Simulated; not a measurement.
# Na2SnSO4F, a composed functional: a self-consistent calculation at fixed positions

Program: an electronic-structure code (development build), plane waves with its own PAW datasets. The cell is a crystal's, with a point defect. It was generated, and needn't be a real material.

## Input

Lengths are in Å, energies in eV and positions fractional. Keys for the starting density, mixing and convergence are left out.

```yaml
crystal:
  lattice:
    - [4.98431, 0.044425, -0.060959]
    - [-0.112162, 4.878577, -0.000924]
    - [-0.218901, -0.162492, 5.05671]
  atoms:
    - { symbol: Na, position: [0.497186, 0.491247, 0.998447] }
    - { symbol: Sn, position: [0.998835, 0.505066, 0.501935] }
    - { symbol: Na, position: [0.509373, 0.003726, 0.510885] }
    - { symbol: S, position: [0.487176, 0.489877, 0.495385] }
    - { symbol: O, position: [0.314022, 0.324122, 0.317983] }
    - { symbol: O, position: [0.675651, 0.662512, 0.3186] }
    - { symbol: O, position: [0.318529, 0.661805, 0.685116] }
    - { symbol: O, position: [0.673208, 0.32029, 0.659212] }
    - { symbol: F, position: [0.005175, 0.996723, 0.001336] }
kpoints:
  mp_grid: { grid: [4, 4, 4], shift: [0.5, 0.5, 0.0] }
magnetization:
  spin_polarized: false
scf:
  occupations: { method: fermi_dirac }
  lower_state_search: "off"
hamiltonian:
  pseudopotentials: { kind: paw }
  xc: { exchange: b88, correlation: pbe }
basis:
  ecutwfc: 420
```

## Result

- Free energy: -12999.3716 eV per cell, -1444.3746 eV per atom (its zero depends on the PAW datasets)
- Energy extrapolated to zero smearing: -12999.3123 eV per cell
- Valence electrons: 69
- k-points at the start of the run: 32
- Spin: not polarised

Electrons near each atom are the smooth valence density's integral over a sphere (radii in Å: Na 1.40, Sn 1.40, S 1.32, O 0.95, F 0.96). The spheres may overlap, only waves up to 11 Å⁻¹ are summed, and the values aren't ionic charges.

| Atom | Electrons |
|---|---|
| Na 1 | 9.13 |
| Sn 2 | 13.05 |
| Na 3 | 9.25 |
| S 4 | 10.04 |
| O 5 | 6.10 |
| O 6 | 5.95 |
| O 7 | 6.00 |
| O 8 | 6.06 |
| F 9 | 6.61 |

Long-wave Fourier components of the smooth valence density, as its integral over the cell times exp(-iG·r), in electrons:

| h k l | d, Å | Re | Im |
|---|---|---|---|
| 0 0 1 | 5.054 | -18.1 | 0.24 |
| 1 0 0 | 4.976 | -11.1 | -0.42 |
| 0 1 0 | 4.877 | -18.7 | -0.86 |
| 1 0 -1 | 3.650 | 3.27 | -0.66 |
| 0 1 -1 | 3.567 | 8.47 | 0.09 |
| 1 -1 0 | 3.511 | 3.92 | -0.49 |
| 1 1 0 | 3.456 | 3.78 | 1.95 |
| 0 1 1 | 3.454 | 7.77 | 1.16 |
| 1 0 1 | 3.450 | 3.76 | -1.53 |
| 1 1 -1 | 2.938 | 23.5 | -12.5 |
| 1 -1 -1 | 2.906 | 23.6 | 12.9 |
| 1 -1 1 | 2.861 | 22.4 | -12.9 |
| 1 1 1 | 2.774 | 20.9 | 10.6 |
| 0 0 2 | 2.527 | 16.5 | -1.35 |

This state isn't known to be the ground state.
